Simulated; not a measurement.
# P3Ti2Cu, r2SCAN: a self-consistent calculation at fixed positions

Program: an electronic-structure code (development build), plane waves with its own PAW datasets. The cell is a known structure type with other elements put in, then strained and with its atoms displaced. It was generated, and needn't be a real material.

## Input

Lengths are in Å, energies in eV and positions fractional. Keys for the starting density, mixing and convergence are left out.

```yaml
crystal:
  lattice:
    - [3.586347, -0.006123, -0.003221]
    - [-0.006123, 3.584083, -0.01446]
    - [-0.007096, -0.031857, 7.895607]
  atoms:
    - { symbol: P, position: [0.027628, 0.479831, 0.399799] }
    - { symbol: P, position: [0.511438, 0.029265, 0.601436] }
    - { symbol: Ti, position: [0.039895, 0.439764, 0.720985] }
    - { symbol: Ti, position: [0.487368, 0.02008, 0.240093] }
    - { symbol: P, position: [0.523197, 0.531087, 0.987155] }
    - { symbol: Cu, position: [0.932339, 0.946221, 0.997341] }
kpoints:
  mp_grid: { grid: [5, 5, 3], shift: [0.5, 0.5, 0.0] }
magnetization:
  spin_polarized: false
scf:
  occupations: { method: gaussian, width: 0.0134 }
  lower_state_search: "off"
hamiltonian:
  pseudopotentials: { kind: paw }
  xc: r2scan
basis:
  ecutwfc: 500
```

## Result

- Free energy: -13919.8063 eV per cell, -2319.9677 eV per atom (its zero depends on the PAW datasets)
- Energy extrapolated to zero smearing: -13919.8060 eV per cell
- Valence electrons: 58
- k-points at the start of the run: 38
- Spin: not polarised

Electrons near each atom are the smooth valence density's integral over a sphere (radii in Å: P 1.39, Ti 1.40, Cu 1.40). The spheres may overlap, only waves up to 11 Å⁻¹ are summed, and the values aren't ionic charges.

| Atom | Electrons |
|---|---|
| P 1 | 4.38 |
| P 2 | 4.46 |
| Ti 3 | 10.80 |
| Ti 4 | 10.69 |
| P 5 | 4.81 |
| Cu 6 | 18.85 |

Long-wave Fourier components of the smooth valence density, as its integral over the cell times exp(-iG·r), in electrons:

| h k l | d, Å | Re | Im |
|---|---|---|---|
| 0 0 1 | 7.895 | 14.2 | 0.51 |
| 0 0 2 | 3.948 | 3.76 | -3.28 |
| 1 0 0 | 3.586 | 11.5 | 3.87 |
| 0 1 0 | 3.584 | 12.8 | 0.80 |
| 0 1 -1 | 3.273 | 12.2 | 18.6 |
| 1 0 -1 | 3.268 | 8.94 | -5.49 |
| 1 0 1 | 3.263 | 10.6 | 19.6 |
| 0 1 1 | 3.254 | 15.8 | -5.65 |
| 0 1 -2 | 2.664 | 12.2 | 8.70 |
| 1 0 -2 | 2.657 | 12.4 | 6.72 |
| 1 0 2 | 2.652 | 11.3 | 9.01 |
| 0 1 2 | 2.643 | 9.63 | 7.00 |
| 0 0 3 | 2.632 | 18.0 | 1.82 |
| 1 -1 0 | 2.539 | 1.18 | 3.84 |

This state isn't known to be the ground state.
